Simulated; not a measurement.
# ErS2Rb, r2SCAN +U: a self-consistent calculation at fixed positions

Program: an electronic-structure code (development build), plane waves with its own PAW datasets. The cell is strained, with displaced atoms. It was generated, and needn't be a real material.

## Input

Lengths are in Å, energies in eV and positions fractional. Keys for the starting density, mixing and convergence are left out.

```yaml
crystal:
  lattice:
    - [3.976775, -0.039622, 0.041672]
    - [-2.022701, 3.471121, 0.00552]
    - [0.101549, -2.243414, 7.770392]
  atoms:
    - { symbol: Er, position: [0.525829, 0.955299, 0.508117], spin: 3.0 }
    - { symbol: S, position: [0.201236, 0.42744, 0.695598] }
    - { symbol: S, position: [0.783548, 0.573093, 0.310844] }
    - { symbol: Rb, position: [0.097807, 0.081883, 0.036192] }
kpoints:
  mp_grid: { grid: [5, 5, 3], shift: [0.0, 0.5, 0.5] }
magnetization:
  spin_polarized: true
scf:
  occupations: { method: fermi_dirac, width: 0.0994 }
hamiltonian:
  pseudopotentials: { kind: paw }
  xc: r2scan
  hubbard:
    projectors: all-electron-ortho-atomic
    sites: [{ species: Er, l: f, u: 7.97, j: 0.7 }]
    double_counting: amf
basis:
  ecutwfc: 500
```

## Result

- Free energy: -17204.7383 eV per cell, -4301.1846 eV per atom (its zero depends on the PAW datasets)
- Energy extrapolated to zero smearing: -17204.7383 eV per cell
- Valence electrons: 43
- k-points at the start of the run: 38
- Spin: collinear
- Total spin moment of the cell: about 1.0 μB

Electrons near each atom are the smooth valence density's integral over a sphere (radii in Å: Er 1.40, S 1.32, Rb 1.40). The spheres may overlap, only waves up to 11 Å⁻¹ are summed, and the values aren't ionic charges. The spin moments are the program's own, from other spheres that don't overlap.

| Atom | Electrons | Spin moment, μB |
|---|---|---|
| Er 1 | 19.80 | 1.00 |
| S 2 | 5.43 | -0.01 |
| S 3 | 5.47 | -0.01 |
| Rb 4 | 7.50 | 0.00 |

Eigenvalues of the Hubbard occupation matrices (spin up; spin down):

- Er 1 4f: 0.00 1.00 1.00 1.00 1.00 1.00 1.00; 0.00 0.01 1.00 1.00 1.00 1.00 1.00

Long-wave Fourier components of the smooth valence density, as its integral over the cell times exp(-iG·r), in electrons:

| h k l | d, Å | Re | Im |
|---|---|---|---|
| 0 0 1 | 7.786 | -16.5 | -0.63 |
| 0 0 2 | 3.893 | 15.5 | -3.84 |
| 1 -1 0 | 3.432 | -7.79 | 6.22 |
| 0 1 -1 | 3.406 | -10.6 | -6.44 |
| 1 0 0 | 3.392 | -9.55 | -0.19 |
| 1 -1 1 | 3.341 | 11.6 | -9.01 |
| 0 1 0 | 3.323 | 13.0 | 1.93 |
| 1 0 -1 | 3.256 | 13.1 | -3.86 |
| 1 0 1 | 2.981 | 21.1 | -5.97 |
| 1 -1 -1 | 2.973 | 21.8 | -4.60 |
| 0 1 -2 | 2.951 | 22.4 | 5.22 |
| 1 -1 2 | 2.802 | -6.09 | 5.20 |
| 0 1 1 | 2.796 | -7.07 | -5.76 |
| 1 0 -2 | 2.724 | -7.78 | 0.40 |

This state isn't known to be the ground state. An open f shell has many self-consistent states, and a run often ends in a higher one.
